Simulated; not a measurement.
# Mn2DySi2Rh6Ta2, PBE: a self-consistent calculation at fixed positions

Program: an electronic-structure code (development build), plane waves with its own PAW datasets. The cell is a stack of two films. It was generated, and needn't be a real material.

## Input

Lengths are in Å, energies in eV and positions fractional. Keys for the starting density, mixing and convergence are left out.

```yaml
crystal:
  lattice:
    - [3.982328, -0.120375, 0.064428]
    - [0.120375, -3.807112, 0.047871]
    - [0.230608, -0.171348, 14.06849]
  atoms:
    - { symbol: Mn, position: [0.279421, 0.233362, 0.3379] }
    - { symbol: Mn, position: [0.793174, 0.691148, 0.339509] }
    - { symbol: Dy, position: [0.732962, 0.217691, 0.143099] }
    - { symbol: Si, position: [0.260738, 0.755576, 0.247731] }
    - { symbol: Si, position: [0.285305, 0.717971, 0.049228] }
    - { symbol: Rh, position: [0.02751, 0.494136, 0.488058] }
    - { symbol: Rh, position: [0.999624, 0.529641, 0.758352] }
    - { symbol: Rh, position: [0.976159, 0.01709, 0.628868] }
    - { symbol: Rh, position: [0.007511, 0.014485, 0.897696] }
    - { symbol: Rh, position: [0.473346, 0.988808, 0.493791] }
    - { symbol: Rh, position: [0.483829, 0.006751, 0.769213] }
    - { symbol: Ta, position: [0.453372, 0.490801, 0.639012] }
    - { symbol: Ta, position: [0.496343, 0.474746, 0.889864] }
kpoints:
  mp_grid: { grid: [5, 5, 2], shift: [0.5, 0.0, 0.5] }
magnetization:
  spin_polarized: false
scf:
  occupations: { method: fermi_dirac }
  lower_state_search: "off"
hamiltonian:
  pseudopotentials: { kind: paw }
  xc: pbe
basis:
  ecutwfc: 420
```

## Result

- Free energy: -77954.3753 eV per cell, -5996.4904 eV per atom (its zero depends on the PAW datasets)
- Energy extrapolated to zero smearing: -77953.7925 eV per cell
- Valence electrons: 186
- k-points at the start of the run: 25
- Spin: not polarised

Electrons near each atom are the smooth valence density's integral over a sphere (radii in Å: Mn 1.40, Dy 1.40, Si 1.40, Rh 1.40, Ta 1.40). The spheres may overlap, only waves up to 11 Å⁻¹ are summed, and the values aren't ionic charges.

| Atom | Electrons |
|---|---|
| Mn 1 | 14.78 |
| Mn 2 | 14.65 |
| Dy 3 | 17.89 |
| Si 4 | 3.76 |
| Si 5 | 3.28 |
| Rh 6 | 16.37 |
| Rh 7 | 16.72 |
| Rh 8 | 16.55 |
| Rh 9 | 16.43 |
| Rh 10 | 16.34 |
| Rh 11 | 16.74 |
| Ta 12 | 11.41 |
| Ta 13 | 11.33 |

Long-wave Fourier components of the smooth valence density, as its integral over the cell times exp(-iG·r), in electrons:

| h k l | d, Å | Re | Im |
|---|---|---|---|
| 0 0 1 | 14.060 | -26.6 | 25.6 |
| 0 0 2 | 7.030 | -12.9 | 13.7 |
| 0 0 3 | 4.687 | -12.9 | -5.18 |
| 1 0 0 | 3.975 | 7.90 | 3.73 |
| 1 0 1 | 3.857 | 8.22 | 16.8 |
| 0 1 0 | 3.801 | 8.55 | -13.6 |
| 1 0 -1 | 3.794 | -13.3 | 5.46 |
| 0 1 1 | 3.691 | -4.08 | -1.93 |
| 0 1 -1 | 3.648 | 12.7 | -13.8 |
| 0 0 4 | 3.515 | -14.9 | -2.84 |
| 1 0 2 | 3.508 | 15.8 | -4.08 |
| 1 0 -2 | 3.414 | -11.7 | -6.39 |
| 0 1 2 | 3.377 | -8.19 | -3.08 |
| 0 1 -2 | 3.312 | 14.3 | 6.23 |

This state isn't known to be the ground state.
